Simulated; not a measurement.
# V2F6, r2SCAN +U: a self-consistent calculation at fixed positions

Program: an electronic-structure code (development build), plane waves with its own PAW datasets. The cell is a known structure type with other elements put in, at an estimated volume. It was generated, and needn't be a real material.

## Input

Lengths are in Å, energies in eV and positions fractional. Keys for the starting density, mixing and convergence are left out.

```yaml
crystal:
  lattice:
    - [0.0, 3.87718062, 3.87718062]
    - [3.87718062, 0.0, 3.87718062]
    - [3.87718062, 3.87718062, 0.0]
  symmetry: { detect: false, time_reversal: true }
  atoms:
    - { symbol: V, position: [0.0, 0.0, 0.0], spin: 2.0 }
    - { symbol: V, position: [0.5, 0.5, 0.5], spin: -2.0 }
    - { symbol: F, position: [0.75, 0.25, 0.25] }
    - { symbol: F, position: [0.25, 0.75, 0.75] }
    - { symbol: F, position: [0.25, 0.75, 0.25] }
    - { symbol: F, position: [0.75, 0.25, 0.75] }
    - { symbol: F, position: [0.25, 0.25, 0.75] }
    - { symbol: F, position: [0.75, 0.75, 0.25] }
kpoints:
  mp_grid: { grid: [4, 4, 4], shift: [0.0, 0.0, 0.0] }
magnetization:
  spin_polarized: true
scf:
  occupations: { method: fermi_dirac, width: 0.0216 }
hamiltonian:
  pseudopotentials: { kind: paw }
  xc: r2scan
  hubbard:
    projectors: all-electron-ortho-atomic
    sites: [{ species: V, l: d, u_eff: 4.98 }]
basis:
  ecutwfc: 500
```

## Result

- Free energy: -10696.9099 eV per cell, -1337.1137 eV per atom (its zero depends on the PAW datasets)
- Energy extrapolated to zero smearing: -10696.9099 eV per cell
- Valence electrons: 68
- k-points at the start of the run: 36
- Spin: collinear
- Total spin moment of the cell: about 0.0 μB

Electrons near each atom are the smooth valence density's integral over a sphere (radii in Å: V 1.40, F 0.96). The spheres may overlap, only waves up to 11 Å⁻¹ are summed, and the values aren't ionic charges. The spin moments are the program's own, from other spheres that don't overlap.

| Atom | Electrons | Spin moment, μB |
|---|---|---|
| V 1 | 12.70 | 1.56 |
| V 2 | 12.70 | -1.56 |
| F 3 | 6.81 | 0.00 |
| F 4 | 6.81 | 0.00 |
| F 5 | 6.81 | 0.00 |
| F 6 | 6.81 | 0.00 |
| F 7 | 6.81 | 0.00 |
| F 8 | 6.81 | 0.00 |

Long-wave Fourier components of the smooth valence density, as the integral over the cell of the density times exp(-iG·r), in electrons:

| h k l | d, Å | Re | Im |
|---|---|---|---|
| 1 1 1 | 4.477 | -0.04 | 0.00 |
| 0 0 1 | 4.477 | 0.04 | 0.00 |
| 0 1 1 | 3.877 | 30.9 | 0.00 |
| 1 0 1 | 3.877 | 30.9 | 0.00 |
| 1 1 0 | 3.877 | 30.9 | 0.00 |
| 1 1 2 | 2.742 | 4.79 | 0.00 |
| 1 2 1 | 2.742 | 4.69 | 0.00 |
| 1 -1 0 | 2.742 | 4.59 | 0.00 |
| 2 1 1 | 2.742 | 4.69 | 0.00 |
| 0 1 -1 | 2.742 | 4.69 | 0.00 |
| 1 0 -1 | 2.742 | 4.69 | 0.00 |
| 0 1 2 | 2.338 | 0.05 | 0.00 |
| 0 2 1 | 2.338 | -0.06 | 0.00 |
| 1 0 2 | 2.338 | 0.05 | 0.00 |

This state isn't known to be the ground state.
